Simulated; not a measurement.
# Au8I4O4, r2SCAN: a self-consistent calculation at fixed positions

Program: an electronic-structure code (development build), plane waves with its own PAW datasets. The cell is a known structure type with other elements put in, at an estimated volume, with no exact symmetry. It was generated, and needn't be a real material.

## Input

Lengths are in Å, energies in eV and positions fractional. Keys for the starting density, mixing and convergence are left out.

```yaml
crystal:
  lattice:
    - [0.00929311, 6.45970642, 0.00063837]
    - [8.14644386, -3.21813623, -0.01831393]
    - [1.26233423, 0.00119504, -6.08547289]
  atoms:
    - { symbol: Au, position: [0.786057, 0.860047, 0.781947] }
    - { symbol: Au, position: [0.909336, 0.151579, 0.69533] }
    - { symbol: Au, position: [0.239986, 0.174986, 0.19804] }
    - { symbol: Au, position: [0.093316, 0.848212, 0.324569] }
    - { symbol: Au, position: [0.359908, 0.49833, 0.772368] }
    - { symbol: Au, position: [0.850823, 0.487212, 0.735648] }
    - { symbol: Au, position: [0.643991, 0.519779, 0.20419] }
    - { symbol: Au, position: [0.122113, 0.498267, 0.284303] }
    - { symbol: I, position: [0.452177, 0.24542, 0.662191] }
    - { symbol: I, position: [0.186235, 0.754884, 0.833822] }
    - { symbol: I, position: [0.546445, 0.767582, 0.326654] }
    - { symbol: I, position: [0.781201, 0.221518, 0.157832] }
    - { symbol: O, position: [0.655624, 0.618421, 0.816488] }
    - { symbol: O, position: [0.062998, 0.41923, 0.693858] }
    - { symbol: O, position: [0.342337, 0.382618, 0.176073] }
    - { symbol: O, position: [0.937941, 0.58647, 0.362262] }
kpoints:
  mp_grid: { grid: [3, 3, 3], shift: [0.5, 0.5, 0.5] }
magnetization:
  spin_polarized: false
scf:
  occupations: { method: fermi_dirac, width: 0.1234 }
  lower_state_search: "off"
hamiltonian:
  pseudopotentials: { kind: paw }
  xc: r2scan
basis:
  ecutwfc: 500
```

## Result

- Free energy: -137672.2896 eV per cell, -8604.5181 eV per atom (its zero depends on the PAW datasets)
- Energy extrapolated to zero smearing: -137672.0449 eV per cell
- Valence electrons: 244
- k-points at the start of the run: 14
- Spin: not polarised

Electrons near each atom are the smooth valence density's integral over a sphere (radii in Å: Au 1.40, I 1.40, O 0.95). The spheres may overlap, only waves up to 11 Å⁻¹ are summed, and the values aren't ionic charges.

| Atom | Electrons |
|---|---|
| Au 1 | 18.15 |
| Au 2 | 17.97 |
| Au 3 | 18.59 |
| Au 4 | 17.82 |
| Au 5 | 18.42 |
| Au 6 | 18.56 |
| Au 7 | 18.12 |
| Au 8 | 18.36 |
| I 9 | 15.08 |
| I 10 | 15.05 |
| I 11 | 15.05 |
| I 12 | 15.02 |
| O 13 | 5.85 |
| O 14 | 6.02 |
| O 15 | 6.05 |
| O 16 | 5.90 |

Long-wave Fourier components of the smooth valence density, as its integral over the cell times exp(-iG·r), in electrons:

| h k l | d, Å | Re | Im |
|---|---|---|---|
| 0 1 0 | 7.978 | -43.2 | -1.35 |
| 0 0 1 | 6.083 | -2.36 | 3.18 |
| 1 0 0 | 5.994 | 18.4 | 2.23 |
| 1 -1 0 | 5.982 | 15.1 | 0.54 |
| 0 1 1 | 5.401 | -2.82 | -4.55 |
| 1 0 1 | 4.444 | -26.8 | 6.85 |
| 1 -1 -1 | 4.440 | 19.8 | -0.28 |
| 0 1 -1 | 4.419 | -2.87 | -2.54 |
| 1 0 -1 | 4.114 | 12.5 | -1.85 |
| 1 1 0 | 4.112 | 7.98 | 5.25 |
| 1 -1 1 | 4.109 | -7.58 | 1.14 |
| 1 -2 0 | 4.100 | 6.04 | 3.95 |
| 0 2 0 | 3.989 | -6.35 | 0.07 |
| 0 2 1 | 3.702 | -5.36 | 0.99 |

This state isn't known to be the ground state.
